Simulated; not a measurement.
# ReCl, PBE: a self-consistent calculation at fixed positions

Program: an electronic-structure code (development build), plane waves with its own PAW datasets. The cell is a known structure type with other elements put in, at an estimated volume. It was generated, and needn't be a real material.

## Input

Lengths are in Å, energies in eV and positions fractional. Keys for the starting density, mixing and convergence are left out.

```yaml
crystal:
  lattice:
    - [3.55740564, 0.0, 0.0]
    - [-1.77870231, 3.0808075, 0.0]
    - [0.0, 0.0, 3.4765553]
  atoms:
    - { symbol: Re, position: [0.0, 0.0, 0.0] }
    - { symbol: Cl, position: [0.66667, 0.33333, 0.5] }
kpoints:
  mp_grid: { grid: [6, 6, 5], shift: [0.0, 0.0, 0.0] }
magnetization:
  spin_polarized: false
scf:
  occupations: { method: fermi_dirac }
  lower_state_search: "off"
hamiltonian:
  pseudopotentials: { kind: paw }
  xc: pbe
basis:
  ecutwfc: 420
```

## Result

- Free energy: -11943.2571 eV per cell, -5971.6285 eV per atom (its zero depends on the PAW datasets)
- Energy extrapolated to zero smearing: -11943.1876 eV per cell
- Valence electrons: 22
- k-points at the start of the run: 21
- Spin: not polarised

Electrons near each atom are the smooth valence density's integral over a sphere (radii in Å: Re 1.40, Cl 1.28). The spheres may overlap, only waves up to 11 Å⁻¹ are summed, and the values aren't ionic charges.

| Atom | Electrons |
|---|---|
| Re 1 | 13.21 |
| Cl 2 | 6.26 |

Long-wave Fourier components of the smooth valence density, as its integral over the cell times exp(-iG·r), in electrons:

| h k l | d, Å | Re | Im |
|---|---|---|---|
| 0 0 1 | 3.477 | 5.37 | 0.00 |
| 1 0 0 | 3.081 | 6.64 | 3.01 |
| 1 -1 0 | 3.081 | 6.64 | -3.01 |
| 0 1 0 | 3.081 | 6.64 | -3.01 |
| 0 1 1 | 2.306 | 6.88 | 1.81 |
| 0 1 -1 | 2.306 | 6.88 | 1.81 |
| 1 0 1 | 2.306 | 6.88 | -1.81 |
| 1 0 -1 | 2.306 | 6.88 | -1.81 |
| 1 -1 1 | 2.306 | 6.88 | 1.81 |
| 1 -1 -1 | 2.306 | 6.88 | 1.81 |
| 2 -1 0 | 1.779 | 4.49 | 0.00 |
| 1 1 0 | 1.779 | 4.49 | 0.00 |
| 1 -2 0 | 1.779 | 4.49 | 0.00 |
| 0 0 2 | 1.738 | 4.18 | 0.00 |

This state isn't known to be the ground state.
